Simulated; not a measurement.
# Pr2Co2AlC, PBE: a self-consistent calculation at fixed positions

Program: an electronic-structure code (development build), plane waves with its own PAW datasets. The cell is disordered. It was generated, and needn't be a real material.

## Input

Lengths are in Å, energies in eV and positions fractional. Keys for the starting density, mixing and convergence are left out.

```yaml
crystal:
  lattice:
    - [4.438128, -0.300211, -0.364723]
    - [0.540269, 5.756379, 0.79732]
    - [0.808499, 0.989298, 4.905369]
  atoms:
    - { symbol: Pr, position: [0.001505, 0.288722, 0.490898] }
    - { symbol: Pr, position: [0.524996, 0.179149, 0.051773] }
    - { symbol: Co, position: [0.508115, 0.912743, 0.6564] }
    - { symbol: Co, position: [0.114749, 0.780463, 0.091655] }
    - { symbol: Al, position: [0.027769, 0.720524, 0.649329] }
    - { symbol: C, position: [0.634147, 0.666791, 0.060611] }
kpoints:
  mp_grid: { grid: [4, 4, 4], shift: [0.0, 0.0, 0.0] }
magnetization:
  spin_polarized: false
scf:
  occupations: { method: fermi_dirac }
  lower_state_search: "off"
hamiltonian:
  pseudopotentials: { kind: paw }
  xc: pbe
basis:
  ecutwfc: 420
```

## Result

- Free energy: -24906.0863 eV per cell, -4151.0144 eV per atom (its zero depends on the PAW datasets)
- Energy extrapolated to zero smearing: -24905.6617 eV per cell
- Valence electrons: 67
- k-points at the start of the run: 36
- Spin: not polarised

Electrons near each atom are the smooth valence density's integral over a sphere (radii in Å: Pr 1.40, Co 1.39, Al 1.40, C 1.06). The spheres may overlap, only waves up to 11 Å⁻¹ are summed, and the values aren't ionic charges.

| Atom | Electrons |
|---|---|
| Pr 1 | 10.48 |
| Pr 2 | 10.44 |
| Co 3 | 16.65 |
| Co 4 | 16.46 |
| Al 5 | 2.15 |
| C 6 | 3.31 |

Long-wave Fourier components of the smooth valence density, as its integral over the cell times exp(-iG·r), in electrons:

| h k l | d, Å | Re | Im |
|---|---|---|---|
| 0 1 0 | 5.490 | 15.9 | 9.73 |
| 0 0 1 | 4.758 | 5.78 | 0.98 |
| 1 0 0 | 4.453 | -4.24 | -5.60 |
| 0 1 1 | 4.412 | -1.97 | 18.7 |
| 1 -1 0 | 3.473 | -21.1 | -3.36 |
| 1 1 0 | 3.444 | -5.58 | 0.04 |
| 1 0 1 | 3.363 | -2.91 | -18.4 |
| 1 1 1 | 3.222 | 23.8 | 4.79 |
| 1 0 -1 | 3.150 | 6.03 | 8.50 |
| 0 1 -1 | 3.111 | -0.97 | 1.60 |
| 1 -1 -1 | 3.053 | 13.5 | -17.3 |
| 0 2 1 | 2.829 | -20.1 | 2.39 |
| 0 2 0 | 2.745 | -14.1 | 11.6 |
| 1 -1 1 | 2.609 | -10.8 | -24.2 |

This state isn't known to be the ground state.
